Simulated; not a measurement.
# Nb5Li, r2SCAN: a self-consistent calculation at fixed positions

Program: an electronic-structure code (development build), plane waves with its own PAW datasets. The system is an isolated atom, molecule or cluster in a periodic box.

## Input

Lengths are in Å, energies in eV and positions fractional. Keys for the starting density, mixing and convergence are left out.

```yaml
crystal:
  lattice:
    - [14.037291, 0.0, 0.0]
    - [0.0, 13.770551, 0.0]
    - [0.0, 0.0, 13.82806]
  atoms:
    - { symbol: Nb, position: [0.644091094, 0.402525065, 0.525347742] }
    - { symbol: Nb, position: [0.609207246, 0.637197015, 0.63067475] }
    - { symbol: Li, position: [0.495258305, 0.522762195, 0.534665289] }
    - { symbol: Nb, position: [0.391148067, 0.362802985, 0.531714621] }
    - { symbol: Nb, position: [0.480205579, 0.596806797, 0.361294142] }
    - { symbol: Nb, position: [0.355908906, 0.597601311, 0.638705858] }
kpoints:
  mp_grid: { grid: [1, 1, 1], shift: [0.0, 0.0, 0.0] }
magnetization:
  spin_polarized: false
scf:
  occupations: { method: fermi_dirac }
  lower_state_search: "off"
hamiltonian:
  pseudopotentials: { kind: paw }
  xc: r2scan
basis:
  ecutwfc: 500
```

## Result

- Free energy: -22987.4816 eV per cell, -3831.2469 eV per atom (its zero depends on the PAW datasets)
- Energy extrapolated to zero smearing: -22987.0587 eV per cell
- Valence electrons: 68
- k-points at the start of the run: 1
- Spin: not polarised

Electrons near each atom are the smooth valence density's integral over a sphere (radii in Å: Nb 1.40, Li 1.40). The spheres may overlap, only waves up to 11 Å⁻¹ are summed, and the values aren't ionic charges.

| Atom | Electrons |
|---|---|
| Nb 1 | 10.89 |
| Nb 2 | 10.90 |
| Li 3 | 3.13 |
| Nb 4 | 10.89 |
| Nb 5 | 10.90 |
| Nb 6 | 10.90 |

Long-wave Fourier components of the smooth valence density, as its integral over the cell times exp(-iG·r), in electrons:

| h k l | d, Å | Re | Im |
|---|---|---|---|
| 1 0 0 | 14.037 | -50.5 | -1.61 |
| 0 0 1 | 13.828 | -52.2 | 14.2 |
| 0 1 0 | 13.771 | -50.1 | 7.54 |
| 1 0 1 | 9.851 | 39.0 | -7.11 |
| 1 0 -1 | 9.851 | 37.9 | 7.27 |
| 1 1 0 | 9.830 | 37.4 | -5.89 |
| 1 -1 0 | 9.830 | 37.1 | 8.46 |
| 0 1 1 | 9.758 | 34.7 | -9.46 |
| 0 1 -1 | 9.758 | 42.3 | 9.59 |
| 1 1 1 | 8.012 | -28.0 | 4.94 |
| 1 1 -1 | 8.012 | -28.4 | -1.94 |
| 1 -1 1 | 8.012 | -30.8 | 4.33 |
| 1 -1 -1 | 8.012 | -26.2 | -6.27 |
| 2 0 0 | 7.019 | 13.4 | 2.86 |

This state isn't known to be the ground state.
